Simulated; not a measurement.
# Cd2C2O6, a composed functional: a self-consistent calculation at fixed positions

Program: an electronic-structure code (development build), plane waves with its own PAW datasets. The cell is strained, with displaced atoms. It was generated, and needn't be a real material.

## Input

Lengths are in Å, energies in eV and positions fractional. Keys for the starting density, mixing and convergence are left out.

```yaml
crystal:
  lattice:
    - [2.527527, 4.187429, 0.1177]
    - [-2.66877, 4.268976, 0.152315]
    - [0.008862, -2.646675, 5.161473]
  atoms:
    - { symbol: Cd, position: [0.958161, 0.004846, 0.9727] }
    - { symbol: Cd, position: [0.487025, 0.462323, 0.475035] }
    - { symbol: C, position: [0.246405, 0.249723, 0.759827] }
    - { symbol: C, position: [0.74918, 0.733037, 0.257266] }
    - { symbol: O, position: [0.489551, 0.011371, 0.748948] }
    - { symbol: O, position: [0.247581, 0.51383, 0.722317] }
    - { symbol: O, position: [0.999027, 0.25875, 0.741383] }
    - { symbol: O, position: [0.497171, 0.029821, 0.253193] }
    - { symbol: O, position: [0.756153, 0.459287, 0.253542] }
    - { symbol: O, position: [0.960014, 0.760311, 0.262307] }
kpoints:
  mp_grid: { grid: [4, 4, 4], shift: [0.5, 0.5, 0.5] }
magnetization:
  spin_polarized: false
scf:
  occupations: { method: fermi_dirac }
  lower_state_search: "off"
hamiltonian:
  pseudopotentials: { kind: paw }
  xc: { exchange: { pbe: 0.17, rpw86: 0.83 }, correlation: pbe }
basis:
  ecutwfc: 420
```

## Result

- Free energy: -20522.7357 eV per cell, -2052.2736 eV per atom (its zero depends on the PAW datasets)
- Energy extrapolated to zero smearing: -20522.7357 eV per cell
- Valence electrons: 84
- k-points at the start of the run: 32
- Spin: not polarised

Electrons near each atom are the smooth valence density's integral over a sphere (radii in Å: Cd 1.40, C 1.06, O 0.95). The spheres may overlap, only waves up to 11 Å⁻¹ are summed, and the values aren't ionic charges.

| Atom | Electrons |
|---|---|
| Cd 1 | 18.59 |
| Cd 2 | 18.87 |
| C 3 | 6.25 |
| C 4 | 6.18 |
| O 5 | 6.01 |
| O 6 | 5.82 |
| O 7 | 6.17 |
| O 8 | 5.79 |
| O 9 | 5.87 |
| O 10 | 6.30 |

Long-wave Fourier components of the smooth valence density, as its integral over the cell times exp(-iG·r), in electrons:

| h k l | d, Å | Re | Im |
|---|---|---|---|
| 0 0 1 | 5.243 | -1.97 | 0.17 |
| 0 1 0 | 4.367 | 0.31 | -6.54 |
| 1 0 0 | 4.228 | -0.45 | 3.67 |
| 1 1 -1 | 4.012 | -0.37 | -2.39 |
| 0 1 -1 | 3.824 | 18.5 | -1.85 |
| 1 1 0 | 3.822 | 14.7 | 8.86 |
| 1 0 -1 | 3.778 | 13.4 | 0.51 |
| 0 1 1 | 3.026 | 37.6 | 6.40 |
| 1 0 1 | 2.954 | 38.5 | 9.20 |
| 1 1 -2 | 2.789 | 36.9 | -0.97 |
| 0 0 2 | 2.622 | -4.46 | 7.37 |
| 1 1 1 | 2.604 | 1.16 | -1.58 |
| 1 -1 0 | 2.597 | 18.3 | 0.42 |
| 1 0 -2 | 2.524 | 1.69 | 0.83 |

This state isn't known to be the ground state.
